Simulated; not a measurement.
# La2Eu2, PBE with spin-orbit coupling: a self-consistent calculation at fixed positions

Program: an electronic-structure code (development build), plane waves with its own PAW datasets. The cell is a known structure type with other elements put in, at an estimated volume. It was generated, and needn't be a real material.

## Input

Lengths are in Å, energies in eV and positions fractional. Keys for the starting density, mixing and convergence are left out.

```yaml
crystal:
  lattice:
    - [0.0, 3.32048131, 3.32048131]
    - [3.32048131, 0.0, 3.32048131]
    - [6.64096262, 6.64096262, 0.0]
  atoms:
    - { symbol: La, position: [0.0, 0.0, 0.0] }
    - { symbol: La, position: [0.0, 0.0, 0.5] }
    - { symbol: Eu, position: [0.5, 0.5, 0.25], spin: 7, spin_axis: [0.70711, 0.70711, 0.0] }
    - { symbol: Eu, position: [0.5, 0.5, 0.75], spin: 7, spin_axis: [0.70711, 0.70711, 0.0] }
kpoints:
  mp_grid: { grid: [5, 5, 3], shift: [0.0, 0.0, 0.0] }
magnetization:
  noncollinear: true
  spin_orbit: true
scf:
  occupations: { method: fermi_dirac }
hamiltonian:
  pseudopotentials: { kind: paw_fr }
  xc: pbe
basis:
  ecutwfc: 420
```

## Result

- Free energy: -30060.3380 eV per cell, -7515.0845 eV per atom (its zero depends on the PAW datasets)
- Energy extrapolated to zero smearing: -30060.2245 eV per cell
- Valence electrons: 56
- k-points at the start of the run: 24
- Spin: spinor wavefunctions
- Total spin moment of the cell: about (10.9, 10.9, 0.0) μB

Electrons near each atom are the smooth valence density's integral over a sphere (radii in Å: La 1.40, Eu 1.40). The spheres may overlap, only waves up to 11 Å⁻¹ are summed, and the values aren't ionic charges. The spin moments are the program's own, under a smooth weight round each atom that overlaps its neighbours', so an atom can show some of a neighbour's spin and they needn't add up to the total.

| Atom | Electrons | Spin moment (x, y, z), μB |
|---|---|---|
| La 1 | 8.31 | 0.14, 0.14, 0.00 |
| La 2 | 8.31 | 0.14, 0.14, 0.00 |
| Eu 3 | 14.91 | 4.54, 4.54, 0.00 |
| Eu 4 | 14.91 | 4.54, 4.54, 0.00 |

Long-wave Fourier components of the smooth valence density, as its integral over the cell times exp(-iG·r), in electrons:

| h k l | d, Å | Re | Im |
|---|---|---|---|
| 0 0 2 | 3.834 | -12.0 | 0.00 |
| 0 1 0 | 3.834 | -12.0 | 0.00 |
| 1 0 0 | 3.834 | -12.0 | 0.00 |
| 1 1 2 | 3.834 | -12.0 | 0.00 |
| 0 1 2 | 3.321 | 30.0 | 0.00 |
| 1 0 2 | 3.321 | 30.0 | 0.00 |
| 1 1 0 | 3.321 | 30.0 | 0.00 |
| 0 1 -2 | 2.348 | 19.9 | 0.00 |
| 1 0 -2 | 2.348 | 19.9 | 0.00 |
| 1 1 4 | 2.348 | 19.9 | 0.00 |
| 1 2 2 | 2.348 | 19.9 | 0.00 |
| 1 -1 0 | 2.348 | 19.9 | 0.00 |
| 2 1 2 | 2.348 | 19.9 | 0.00 |
| 0 1 4 | 2.002 | -9.18 | 0.00 |

This state isn't known to be the ground state.
